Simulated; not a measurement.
# HAgCs2Br6, a composed functional: a self-consistent calculation at fixed positions

Program: an electronic-structure code (development build), plane waves with its own PAW datasets. The cell is a known structure type with other elements put in, then strained and with its atoms displaced. It was generated, and needn't be a real material.

## Input

Lengths are in Å, energies in eV and positions fractional. Keys for the starting density, mixing and convergence are left out.

```yaml
crystal:
  lattice:
    - [0.022124, 5.579153, 5.489693]
    - [5.56311, 0.003735, 5.508082]
    - [5.526063, 5.560496, 0.040781]
  atoms:
    - { symbol: H, position: [0.996421, 0.003192, 0.004017] }
    - { symbol: Ag, position: [0.493214, 0.52913, 0.495699] }
    - { symbol: Cs, position: [0.261716, 0.231626, 0.264649] }
    - { symbol: Cs, position: [0.753752, 0.742102, 0.756203] }
    - { symbol: Br, position: [0.259132, 0.733505, 0.239237] }
    - { symbol: Br, position: [0.245001, 0.756909, 0.741504] }
    - { symbol: Br, position: [0.74172, 0.247083, 0.738184] }
    - { symbol: Br, position: [0.777499, 0.261787, 0.234608] }
    - { symbol: Br, position: [0.252854, 0.259652, 0.754964] }
    - { symbol: Br, position: [0.755529, 0.755834, 0.244587] }
kpoints:
  mp_grid: { grid: [2, 2, 2], shift: [0, 0, 0] }
magnetization:
  spin_polarized: false
scf:
  occupations: { method: fermi_dirac }
hamiltonian:
  pseudopotentials: { kind: paw }
  xc: { preset: r2scan0, exx: 0.135 }
basis:
  ecutwfc: 500
```

## Result

The hybrid ran on the mesh above. Its free energy and density were then corrected to a 3×3×3 mesh, by adding the change that an r2SCAN run showed between the two meshes.

- Free energy: -35753.2966 eV per cell, -3575.3297 eV per atom (its zero depends on the PAW datasets)
- Valence electrons: 80
- k-points at the start of the run: 8
- Spin: not polarised

Electrons near each atom are the smooth valence density's integral over a sphere (radii in Å: H 0.66, Ag 1.40, Cs 1.40, Br 1.40). The spheres may overlap, only waves up to 11 Å⁻¹ are summed, and the values aren't ionic charges.

| Atom | Electrons |
|---|---|
| H 1 | 0.32 |
| Ag 2 | 17.84 |
| Cs 3 | 6.67 |
| Cs 4 | 6.67 |
| Br 5 | 5.97 |
| Br 6 | 6.01 |
| Br 7 | 5.97 |
| Br 8 | 5.95 |
| Br 9 | 5.95 |
| Br 10 | 5.98 |

Long-wave Fourier components of the smooth valence density, as its integral over the cell times exp(-iG·r), in electrons:

| h k l | d, Å | Re | Im |
|---|---|---|---|
| 1 1 1 | 6.407 | -17.6 | 1.95 |
| 0 1 0 | 6.401 | -16.3 | 3.08 |
| 1 0 0 | 6.372 | -15.9 | -0.77 |
| 0 0 1 | 6.344 | -16.0 | -0.44 |
| 1 0 1 | 5.568 | 15.7 | 1.60 |
| 0 1 1 | 5.533 | 15.3 | -2.09 |
| 1 1 0 | 5.478 | 15.3 | -2.66 |
| 1 -1 0 | 3.930 | 15.4 | 2.95 |
| 1 1 2 | 3.920 | 15.8 | -4.64 |
| 1 2 1 | 3.914 | 15.2 | -0.33 |
| 2 1 1 | 3.913 | 15.6 | -3.00 |
| 0 1 -1 | 3.897 | 15.2 | -2.31 |
| 1 0 -1 | 3.872 | 15.8 | 1.26 |
| 2 1 2 | 3.355 | -14.6 | 0.89 |

This state isn't known to be the ground state.
